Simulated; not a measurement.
# AuCa2O6, r2SCAN: a self-consistent calculation at fixed positions

Program: an electronic-structure code (development build), plane waves with its own PAW datasets. The cell is a crystal's, with a point defect. It was generated, and needn't be a real material.

## Input

Lengths are in Å, energies in eV and positions fractional. Keys for the starting density, mixing and convergence are left out.

```yaml
crystal:
  lattice:
    - [3.540248, -0.000332, 0.001945]
    - [-0.08568, 5.37225, 0.000546]
    - [-1.511527, -0.122106, 6.587153]
  atoms:
    - { symbol: Au, position: [0.98662, 0.957928, 0.004981] }
    - { symbol: Ca, position: [0.633107, 0.508351, 0.763456] }
    - { symbol: O, position: [0.204944, 0.340455, 0.908734] }
    - { symbol: O, position: [0.908102, 0.661538, 0.143905] }
    - { symbol: O, position: [0.408829, 0.73329, 0.440922] }
    - { symbol: O, position: [0.481276, 0.206208, 0.49836] }
    - { symbol: O, position: [0.168785, 0.731763, 0.754427] }
    - { symbol: O, position: [0.911556, 0.269202, 0.20937] }
    - { symbol: Ca, position: [0.974232, 0.063716, 0.486761] }
kpoints:
  mp_grid: { grid: [5, 4, 3], shift: [0.0, 0.0, 0.0] }
magnetization:
  spin_polarized: false
scf:
  occupations: { method: fermi_dirac }
  lower_state_search: "off"
hamiltonian:
  pseudopotentials: { kind: paw }
  xc: r2scan
basis:
  ecutwfc: 500
```

## Result

- Free energy: -20204.8546 eV per cell, -2244.9838 eV per atom (its zero depends on the PAW datasets)
- Energy extrapolated to zero smearing: -20204.6514 eV per cell
- Valence electrons: 75
- k-points at the start of the run: 31
- Spin: not polarised

Electrons near each atom are the smooth valence density's integral over a sphere (radii in Å: Au 1.40, Ca 1.40, O 0.95). The spheres may overlap, only waves up to 11 Å⁻¹ are summed, and the values aren't ionic charges.

| Atom | Electrons |
|---|---|
| Au 1 | 17.79 |
| Ca 2 | 8.93 |
| O 3 | 5.45 |
| O 4 | 5.38 |
| O 5 | 5.28 |
| O 6 | 5.63 |
| O 7 | 5.53 |
| O 8 | 5.32 |
| Ca 9 | 9.27 |

Long-wave Fourier components of the smooth valence density, as its integral over the cell times exp(-iG·r), in electrons:

| h k l | d, Å | Re | Im |
|---|---|---|---|
| 0 0 1 | 6.588 | 7.87 | 3.96 |
| 0 1 0 | 5.371 | 8.49 | 1.60 |
| 0 1 -1 | 4.201 | 4.65 | 11.9 |
| 0 1 1 | 4.126 | -1.41 | -2.52 |
| 1 0 0 | 3.450 | 17.5 | -0.14 |
| 1 0 -1 | 3.383 | 13.6 | 9.01 |
| 0 0 2 | 3.294 | 12.8 | 2.40 |
| 1 -1 0 | 2.929 | 13.4 | -2.91 |
| 1 1 0 | 2.877 | 17.6 | 0.75 |
| 1 -1 -1 | 2.875 | 5.56 | -7.26 |
| 1 1 -1 | 2.850 | 1.74 | 0.81 |
| 0 1 -2 | 2.831 | 20.0 | -2.74 |
| 1 0 1 | 2.809 | 21.8 | -4.99 |
| 0 1 2 | 2.785 | 24.1 | -4.17 |

This state isn't known to be the ground state.
